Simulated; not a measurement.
# Mn3Pd3, PBE: a self-consistent calculation at fixed positions

Program: an electronic-structure code (development build), plane waves with its own PAW datasets. The cell is a slab in vacuum. It was generated, and needn't be a real material.

## Input

Lengths are in Å, energies in eV and positions fractional. Keys for the starting density, mixing and convergence are left out.

```yaml
crystal:
  lattice:
    - [4.057755, 0.0, 0.0]
    - [-0.068743, 3.436511, 0.0]
    - [0.0, 0.0, 21.17745094]
  atoms:
    - { symbol: Mn, position: [0.768371, 0.975157, 0.40730917] }
    - { symbol: Mn, position: [0.24183, 0.040082, 0.49810055] }
    - { symbol: Mn, position: [0.760576, 0.105085, 0.59304337] }
    - { symbol: Pd, position: [0.221167, 0.473743, 0.40137031] }
    - { symbol: Pd, position: [0.716201, 0.470368, 0.48909536] }
    - { symbol: Pd, position: [0.208167, 0.471134, 0.59862969] }
kpoints:
  mp_grid: { grid: [5, 5, 1], shift: [0.5, 0.0, 0.0] }
magnetization:
  spin_polarized: false
scf:
  occupations: { method: fermi_dirac, width: 0.014 }
  lower_state_search: "off"
hamiltonian:
  pseudopotentials: { kind: paw }
  xc: pbe
efield:
  axis: 3
  dipole_correction: true
  amplitude: 0.018
basis:
  ecutwfc: 420
```

## Result

- Free energy: -32607.7717 eV per cell, -5434.6286 eV per atom (its zero depends on the PAW datasets)
- Energy extrapolated to zero smearing: -32607.7642 eV per cell
- Valence electrons: 99
- k-points at the start of the run: 13
- Spin: not polarised

Electrons near each atom are the smooth valence density's integral over a sphere (radii in Å: Mn 1.40, Pd 1.40). The spheres may overlap, only waves up to 11 Å⁻¹ are summed, and the values aren't ionic charges.

| Atom | Electrons |
|---|---|
| Mn 1 | 14.46 |
| Mn 2 | 14.50 |
| Mn 3 | 14.46 |
| Pd 4 | 17.31 |
| Pd 5 | 17.53 |
| Pd 6 | 17.32 |

Long-wave Fourier components of the smooth valence density, as its integral over the cell times exp(-iG·r), in electrons:

| h k l | d, Å | Re | Im |
|---|---|---|---|
| 0 0 1 | 21.177 | -86.5 | -1.37 |
| 0 0 2 | 10.589 | 54.3 | 2.69 |
| 0 0 3 | 7.059 | -15.8 | -3.89 |
| 0 0 4 | 5.294 | -14.4 | 4.91 |
| 0 0 5 | 4.236 | 26.7 | -5.68 |
| 1 0 0 | 4.057 | 6.05 | -1.76 |
| 1 0 1 | 3.985 | -3.94 | 1.13 |
| 1 0 -1 | 3.985 | -5.10 | 0.11 |
| 1 0 2 | 3.788 | -0.64 | 1.16 |
| 1 0 -2 | 3.788 | 1.79 | 2.89 |
| 0 0 6 | 3.530 | -20.0 | 6.16 |
| 1 0 3 | 3.517 | 5.99 | -3.39 |
| 1 0 -3 | 3.517 | 2.17 | -5.37 |
| 0 1 0 | 3.437 | -7.08 | -14.8 |

This state isn't known to be the ground state.
